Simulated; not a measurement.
# TlPt, r2SCAN: a self-consistent calculation at fixed positions

Program: an electronic-structure code (development build), plane waves with its own PAW datasets. The cell is a known structure type with other elements put in, at an estimated volume. It was generated, and needn't be a real material.

## Input

Lengths are in Å, energies in eV and positions fractional. Keys for the starting density, mixing and convergence are left out.

```yaml
crystal:
  lattice:
    - [3.018833, 0.0, 0.0]
    - [0.0, 3.018833, 0.0]
    - [0.0, 0.0, 3.886582]
  atoms:
    - { symbol: Tl, position: [0.0, 0.0, 0.0] }
    - { symbol: Pt, position: [0.5, 0.5, 0.5] }
kpoints:
  mp_grid: { grid: [6, 6, 5], shift: [0.0, 0.0, 0.5] }
magnetization:
  spin_polarized: false
scf:
  occupations: { method: fermi_dirac, width: 0.0412 }
  lower_state_search: "off"
hamiltonian:
  pseudopotentials: { kind: paw }
  xc: r2scan
basis:
  ecutwfc: 500
```

## Result

- Free energy: -23995.0008 eV per cell, -11997.5004 eV per atom (its zero depends on the PAW datasets)
- Energy extrapolated to zero smearing: -23994.9980 eV per cell
- Valence electrons: 31
- k-points at the start of the run: 30
- Spin: not polarised

Electrons near each atom are the smooth valence density's integral over a sphere (radii in Å: Tl 1.40, Pt 1.40). The spheres may overlap, only waves up to 11 Å⁻¹ are summed, and the values aren't ionic charges.

| Atom | Electrons |
|---|---|
| Tl 1 | 11.49 |
| Pt 2 | 17.02 |

Long-wave Fourier components of the smooth valence density, as its integral over the cell times exp(-iG·r), in electrons:

| h k l | d, Å | Re | Im |
|---|---|---|---|
| 0 0 1 | 3.887 | -4.57 | 0.00 |
| 0 1 0 | 3.019 | -4.01 | 0.00 |
| 1 0 0 | 3.019 | -4.01 | 0.00 |
| 0 1 1 | 2.384 | 13.5 | 0.00 |
| 0 1 -1 | 2.384 | 13.5 | 0.00 |
| 1 0 1 | 2.384 | 13.5 | 0.00 |
| 1 0 -1 | 2.384 | 13.5 | 0.00 |
| 1 1 0 | 2.135 | 11.5 | 0.00 |
| 1 -1 0 | 2.135 | 11.5 | 0.00 |
| 0 0 2 | 1.943 | 9.64 | 0.00 |
| 1 1 1 | 1.871 | -2.30 | 0.00 |
| 1 1 -1 | 1.871 | -2.30 | 0.00 |
| 1 -1 1 | 1.871 | -2.30 | 0.00 |
| 1 -1 -1 | 1.871 | -2.30 | 0.00 |

This state isn't known to be the ground state.
